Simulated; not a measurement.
# Ge2Fe2Dy, PBE: a self-consistent calculation at fixed positions

Program: an electronic-structure code (development build), plane waves with its own PAW datasets. The cell matches entry 1525172 of the Crystallography Open Database, at 0.991 times its volume per atom.

## Input

Lengths are in Å, energies in eV and positions fractional. Keys for the starting density, mixing and convergence are left out.

```yaml
crystal:
  lattice:
    - [0.0, 3.944786, 0.0]
    - [3.944786, 0.0, 0.0]
    - [1.972393, 1.972393, -5.208374]
  atoms:
    - { symbol: Ge, position: [0.38, 0.38, 0.24] }
    - { symbol: Ge, position: [0.62, 0.62, 0.76] }
    - { symbol: Fe, position: [0.75, 0.25, 0.5] }
    - { symbol: Fe, position: [0.25, 0.75, 0.5] }
    - { symbol: Dy, position: [0.0, 0.0, 0.0] }
kpoints:
  mp_grid: { grid: [5, 5, 4], shift: [0.5, 0.5, 0.0] }
magnetization:
  spin_polarized: false
scf:
  occupations: { method: fermi_dirac }
  lower_state_search: "off"
hamiltonian:
  pseudopotentials: { kind: paw }
  xc: pbe
basis:
  ecutwfc: 420
```

## Result

- Free energy: -28154.6937 eV per cell, -5630.9387 eV per atom (its zero depends on the PAW datasets)
- Energy extrapolated to zero smearing: -28154.2251 eV per cell
- Valence electrons: 80
- k-points at the start of the run: 33
- Spin: not polarised

Electrons near each atom are the smooth valence density's integral over a sphere (radii in Å: Ge 1.40, Fe 1.40, Dy 1.40). The spheres may overlap, only waves up to 11 Å⁻¹ are summed, and the values aren't ionic charges.

| Atom | Electrons |
|---|---|
| Ge 1 | 13.38 |
| Ge 2 | 13.38 |
| Fe 3 | 15.83 |
| Fe 4 | 15.83 |
| Dy 5 | 17.90 |

Long-wave Fourier components of the smooth valence density, as its integral over the cell times exp(-iG·r), in electrons:

| h k l | d, Å | Re | Im |
|---|---|---|---|
| 0 0 1 | 5.208 | -10.2 | 0.00 |
| 0 1 0 | 3.689 | -1.26 | 0.00 |
| 0 1 1 | 3.689 | -1.26 | 0.00 |
| 1 0 0 | 3.689 | -1.26 | 0.00 |
| 1 0 1 | 3.689 | -1.26 | 0.00 |
| 1 1 1 | 2.789 | 8.61 | 0.00 |
| 1 -1 0 | 2.789 | 8.61 | 0.00 |
| 0 1 2 | 2.606 | 22.7 | 0.00 |
| 0 1 -1 | 2.606 | 22.7 | 0.00 |
| 1 0 2 | 2.606 | 22.7 | 0.00 |
| 1 0 -1 | 2.606 | 22.7 | 0.00 |
| 0 0 2 | 2.604 | 14.5 | 0.00 |
| 1 1 0 | 2.459 | 31.9 | 0.00 |
| 1 1 2 | 2.459 | 31.9 | 0.00 |

This state isn't known to be the ground state.
